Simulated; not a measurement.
# RbClO4, PBEsol: a self-consistent calculation at fixed positions

Program: an electronic-structure code (development build), plane waves with its own PAW datasets. The cell is disordered. It was generated, and needn't be a real material.

## Input

Lengths are in Å, energies in eV and positions fractional. Keys for the starting density, mixing and convergence are left out.

```yaml
crystal:
  lattice:
    - [4.512526, -0.192028, -0.936769]
    - [-0.087155, 5.739625, 0.345378]
    - [-0.693519, -0.97986, 5.038245]
  atoms:
    - { symbol: Rb, position: [0.374562, 0.458706, 0.265267] }
    - { symbol: Cl, position: [0.808925, 0.848561, 0.045306] }
    - { symbol: O, position: [0.039867, 0.618109, 0.694421] }
    - { symbol: O, position: [0.266176, 0.92893, 0.950464] }
    - { symbol: O, position: [0.709536, 0.297873, 0.835054] }
    - { symbol: O, position: [0.158601, 0.155862, 0.658921] }
kpoints:
  mp_grid: { grid: [4, 3, 4], shift: [0.5, 0.0, 0.0] }
magnetization:
  spin_polarized: false
scf:
  occupations: { method: fermi_dirac }
  lower_state_search: "off"
hamiltonian:
  pseudopotentials: { kind: paw }
  xc: pbesol
basis:
  ecutwfc: 420
```

## Result

- Free energy: -6503.9653 eV per cell, -1083.9942 eV per atom (its zero depends on the PAW datasets)
- Energy extrapolated to zero smearing: -6503.8088 eV per cell
- Valence electrons: 40
- k-points at the start of the run: 24
- Spin: not polarised

Electrons near each atom are the smooth valence density's integral over a sphere (radii in Å: Rb 1.40, Cl 1.28, O 0.95). The spheres may overlap, only waves up to 11 Å⁻¹ are summed, and the values aren't ionic charges.

| Atom | Electrons |
|---|---|
| Rb 1 | 7.43 |
| Cl 2 | 5.85 |
| O 3 | 5.12 |
| O 4 | 5.09 |
| O 5 | 5.10 |
| O 6 | 5.07 |

Long-wave Fourier components of the smooth valence density, as its integral over the cell times exp(-iG·r), in electrons:

| h k l | d, Å | Re | Im |
|---|---|---|---|
| 0 1 0 | 5.664 | -1.11 | -0.90 |
| 0 0 1 | 4.843 | 7.42 | 7.85 |
| 1 0 0 | 4.339 | 3.53 | -5.15 |
| 0 1 -1 | 4.010 | 2.84 | 0.83 |
| 1 0 -1 | 3.951 | -1.49 | -3.92 |
| 1 -1 0 | 3.657 | 2.69 | -5.18 |
| 0 1 1 | 3.422 | 8.73 | 6.76 |
| 1 1 -1 | 3.277 | -2.98 | 0.67 |
| 1 1 0 | 3.265 | 2.00 | 2.52 |
| 1 -1 -1 | 3.206 | -9.76 | 5.57 |
| 0 2 0 | 2.832 | 0.40 | 2.39 |
| 1 0 1 | 2.801 | -2.40 | 10.2 |
| 1 -1 1 | 2.697 | 4.25 | -10.3 |
| 0 2 -1 | 2.634 | -6.01 | 15.1 |

This state isn't known to be the ground state.
